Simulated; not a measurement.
# Sr4O6Cl2Mn2Zn, r2SCAN: a self-consistent calculation at fixed positions

Program: an electronic-structure code (development build), plane waves with its own PAW datasets. The cell is a crystal's, with a point defect. It was generated, and needn't be a real material.

## Input

Lengths are in Å, energies in eV and positions fractional. Keys for the starting density, mixing and convergence are left out.

```yaml
crystal:
  lattice:
    - [3.907317, -0.021266, 0.035064]
    - [-0.021266, 3.90744, -0.090509]
    - [0.134508, -0.347202, 14.321854]
  atoms:
    - { symbol: Sr, position: [0.260774, 0.285533, 0.34759] }
    - { symbol: Sr, position: [0.74398, 0.676052, 0.651458] }
    - { symbol: O, position: [0.756372, 0.251915, 0.215054] }
    - { symbol: O, position: [0.19009, 0.749594, 0.22052] }
    - { symbol: O, position: [0.21219, 0.661513, 0.758835] }
    - { symbol: O, position: [0.777725, 0.189829, 0.777516] }
    - { symbol: Cl, position: [0.665616, 0.774424, 0.410554] }
    - { symbol: Cl, position: [0.245888, 0.234523, 0.582693] }
    - { symbol: O, position: [0.747275, 0.787839, 0.081223] }
    - { symbol: O, position: [0.242047, 0.196481, 0.918996] }
    - { symbol: Sr, position: [0.285466, 0.230637, 0.088071] }
    - { symbol: Sr, position: [0.702075, 0.759064, 0.919161] }
    - { symbol: Mn, position: [0.793277, 0.689288, 0.193047] }
    - { symbol: Mn, position: [0.172537, 0.190786, 0.780525] }
    - { symbol: Zn, position: [0.066463, 0.703827, 0.499046] }
kpoints:
  mp_grid: { grid: [5, 5, 2], shift: [0.0, 0.0, 0.0] }
magnetization:
  spin_polarized: false
scf:
  occupations: { method: gaussian, width: 0.1569 }
  lower_state_search: "off"
hamiltonian:
  pseudopotentials: { kind: paw }
  xc: r2scan
total_charge: 1
basis:
  ecutwfc: 500
```

## Result

- Free energy: -30952.0713 eV per cell, -2063.4714 eV per atom (its zero depends on the PAW datasets)
- Energy extrapolated to zero smearing: -30951.9830 eV per cell
- Valence electrons: 131
- k-points at the start of the run: 26
- Spin: not polarised

Electrons near each atom are the smooth valence density's integral over a sphere (radii in Å: Sr 1.40, O 0.95, Cl 1.28, Mn 1.40, Zn 1.40). The spheres may overlap, only waves up to 11 Å⁻¹ are summed, and the values aren't ionic charges.

| Atom | Electrons |
|---|---|
| Sr 1 | 8.13 |
| Sr 2 | 8.22 |
| O 3 | 5.73 |
| O 4 | 5.81 |
| O 5 | 5.70 |
| O 6 | 5.90 |
| Cl 7 | 6.49 |
| Cl 8 | 6.38 |
| O 9 | 5.81 |
| O 10 | 5.64 |
| Sr 11 | 8.10 |
| Sr 12 | 8.06 |
| Mn 13 | 16.78 |
| Mn 14 | 16.12 |
| Zn 15 | 11.87 |

Long-wave Fourier components of the smooth valence density, as its integral over the cell times exp(-iG·r), in electrons:

| h k l | d, Å | Re | Im |
|---|---|---|---|
| 0 0 1 | 14.308 | 4.18 | 0.10 |
| 0 0 2 | 7.154 | -19.5 | -5.85 |
| 0 0 3 | 4.769 | -23.8 | -5.60 |
| 1 0 0 | 3.907 | 15.8 | -3.50 |
| 0 1 0 | 3.904 | -2.70 | 8.44 |
| 0 1 -1 | 3.812 | -8.45 | -13.7 |
| 1 0 1 | 3.786 | 8.73 | 11.1 |
| 1 0 -1 | 3.752 | -21.0 | 3.41 |
| 0 1 1 | 3.722 | 22.3 | -1.37 |
| 0 0 4 | 3.577 | 10.5 | 6.67 |
| 0 1 -2 | 3.497 | -10.9 | 4.80 |
| 1 0 2 | 3.455 | 8.27 | -5.22 |
| 1 0 -2 | 3.403 | -17.1 | -0.38 |
| 0 1 2 | 3.361 | 13.3 | 16.7 |

This state isn't known to be the ground state.
